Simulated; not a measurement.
# Pb2K2F8, PBE with spin-orbit coupling: a self-consistent calculation at fixed positions

Program: an electronic-structure code (development build), plane waves with its own PAW datasets. The cell is a known structure type with other elements put in, at an estimated volume. It was generated, and needn't be a real material.

## Input

Lengths are in Å, energies in eV and positions fractional. Keys for the starting density, mixing and convergence are left out.

```yaml
crystal:
  lattice:
    - [0.0, 6.090346, 0.0]
    - [6.090346, 0.0, 0.0]
    - [3.045173, 3.045173, -5.516795]
  atoms:
    - { symbol: Pb, position: [0.5, 0.0, 0.0] }
    - { symbol: Pb, position: [0.0, 0.5, 0.0] }
    - { symbol: K, position: [0.75, 0.75, 0.5] }
    - { symbol: K, position: [0.25, 0.25, 0.5] }
    - { symbol: F, position: [0.53397, 0.03397, 0.24222] }
    - { symbol: F, position: [0.03397, 0.22381, 0.24222] }
    - { symbol: F, position: [0.22381, 0.72381, 0.24222] }
    - { symbol: F, position: [0.72381, 0.53397, 0.24222] }
    - { symbol: F, position: [0.96603, 0.77619, 0.75778] }
    - { symbol: F, position: [0.46603, 0.96603, 0.75778] }
    - { symbol: F, position: [0.27619, 0.46603, 0.75778] }
    - { symbol: F, position: [0.77619, 0.27619, 0.75778] }
kpoints:
  mp_grid: { grid: [4, 4, 3], shift: [0.0, 0.0, 0.0] }
magnetization:
  noncollinear: true
  spin_orbit: true
scf:
  occupations: { method: fermi_dirac }
hamiltonian:
  pseudopotentials: { kind: paw_fr }
  xc: pbe
basis:
  ecutwfc: 420
```

## Result

- Free energy: -33429.6319 eV per cell, -2785.8027 eV per atom (its zero depends on the PAW datasets)
- Energy extrapolated to zero smearing: -33429.5653 eV per cell
- Valence electrons: 102
- k-points at the start of the run: 17
- Spin: spinor wavefunctions, with every site's spin moment under 0.01 μB

Electrons near each atom are the smooth valence density's integral over a sphere (radii in Å: Pb 1.40, K 1.40, F 0.96). The spheres may overlap, only waves up to 11 Å⁻¹ are summed, and the values aren't ionic charges.

| Atom | Electrons |
|---|---|
| Pb 1 | 13.02 |
| Pb 2 | 13.02 |
| K 3 | 7.86 |
| K 4 | 7.86 |
| F 5 | 6.78 |
| F 6 | 6.78 |
| F 7 | 6.78 |
| F 8 | 6.78 |
| F 9 | 6.78 |
| F 10 | 6.78 |
| F 11 | 6.78 |
| F 12 | 6.78 |

Long-wave Fourier components of the smooth valence density, as its integral over the cell times exp(-iG·r), in electrons:

| h k l | d, Å | Re | Im |
|---|---|---|---|
| 0 0 1 | 5.517 | 9.99 | 0.00 |
| 1 1 1 | 4.306 | -22.5 | 0.00 |
| 1 -1 0 | 4.306 | -22.5 | 0.00 |
| 1 1 0 | 3.395 | -28.6 | 0.00 |
| 1 1 2 | 3.395 | -28.6 | 0.00 |
| 1 -1 1 | 3.395 | -28.6 | 0.00 |
| 1 -1 -1 | 3.395 | -28.6 | 0.00 |
| 0 2 1 | 3.045 | 8.99 | 0.00 |
| 2 0 1 | 3.045 | 8.99 | 0.00 |
| 0 0 2 | 2.758 | -18.8 | 0.00 |
| 0 2 0 | 2.666 | 3.32 | 0.00 |
| 0 2 2 | 2.666 | 3.32 | 0.00 |
| 2 0 0 | 2.666 | 3.32 | 0.00 |
| 2 0 2 | 2.666 | 3.32 | 0.00 |

This state isn't known to be the ground state.
